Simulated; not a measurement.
# Ag2K2O8, LDA with spin-orbit coupling: a self-consistent calculation at fixed positions

Program: an electronic-structure code (development build), plane waves with its own PAW datasets. The cell is a known structure type with other elements put in, then strained and with its atoms displaced. It was generated, and needn't be a real material.

## Input

Lengths are in Å, energies in eV and positions fractional. Keys for the starting density, mixing and convergence are left out.

```yaml
crystal:
  lattice:
    - [0.170329, 5.487117, -0.035468]
    - [5.355413, 0.170329, -0.161881]
    - [2.9228, 2.863763, -5.776901]
  atoms:
    - { symbol: Ag, position: [0.499854, 0.999439, 0.998669] }
    - { symbol: Ag, position: [0.997991, 0.504039, 0.997873] }
    - { symbol: K, position: [0.249802, 0.24735, 0.498715] }
    - { symbol: K, position: [0.752778, 0.747204, 0.498449] }
    - { symbol: O, position: [0.777501, 0.277868, 0.774445] }
    - { symbol: O, position: [0.275758, 0.446249, 0.772304] }
    - { symbol: O, position: [0.45488, 0.955808, 0.76723] }
    - { symbol: O, position: [0.948015, 0.778808, 0.775855] }
    - { symbol: O, position: [0.723294, 0.541407, 0.222947] }
    - { symbol: O, position: [0.217552, 0.721394, 0.225613] }
    - { symbol: O, position: [0.051983, 0.215537, 0.226956] }
    - { symbol: O, position: [0.544271, 0.048287, 0.233695] }
kpoints:
  mp_grid: { grid: [4, 4, 3], shift: [0.0, 0.5, 0.0] }
magnetization:
  noncollinear: true
  spin_orbit: true
scf:
  occupations: { method: fermi_dirac }
hamiltonian:
  pseudopotentials: { kind: paw_fr }
  xc: lda
basis:
  ecutwfc: 420
```

## Result

- Free energy: -22328.4326 eV per cell, -1860.7027 eV per atom (its zero depends on the PAW datasets)
- Energy extrapolated to zero smearing: -22328.0706 eV per cell
- Valence electrons: 104
- k-points at the start of the run: 24
- Spin: spinor wavefunctions, with every site's spin moment under 0.01 μB

Electrons near each atom are the smooth valence density's integral over a sphere (radii in Å: Ag 1.40, K 1.40, O 0.95). The spheres may overlap, only waves up to 11 Å⁻¹ are summed, and the values aren't ionic charges.

| Atom | Electrons |
|---|---|
| Ag 1 | 19.38 |
| Ag 2 | 20.04 |
| K 3 | 7.99 |
| K 4 | 7.99 |
| O 5 | 5.50 |
| O 6 | 5.47 |
| O 7 | 5.43 |
| O 8 | 5.57 |
| O 9 | 5.52 |
| O 10 | 5.48 |
| O 11 | 5.49 |
| O 12 | 5.40 |

Long-wave Fourier components of the smooth valence density, as its integral over the cell times exp(-iG·r), in electrons:

| h k l | d, Å | Re | Im |
|---|---|---|---|
| 0 0 1 | 5.671 | 24.3 | 0.23 |
| 1 0 1 | 4.952 | -0.04 | 0.30 |
| 0 1 1 | 4.943 | -0.32 | 0.42 |
| 1 0 0 | 4.914 | 0.18 | 0.17 |
| 0 1 0 | 4.728 | 0.30 | -0.05 |
| 1 1 1 | 3.949 | -26.9 | -0.60 |
| 1 -1 0 | 3.711 | -26.3 | -1.32 |
| 1 1 2 | 3.319 | -39.2 | -1.14 |
| 0 1 2 | 3.173 | -0.18 | 1.04 |
| 1 1 0 | 3.168 | -37.7 | 0.17 |
| 1 -1 -1 | 3.154 | -36.6 | -0.22 |
| 1 0 2 | 3.126 | -0.10 | 0.48 |
| 1 0 -1 | 3.097 | 0.63 | 0.35 |
| 1 -1 1 | 3.058 | -36.7 | -0.65 |

A later search on this cell and these settings reached a lower state, so the state above isn't the ground state.
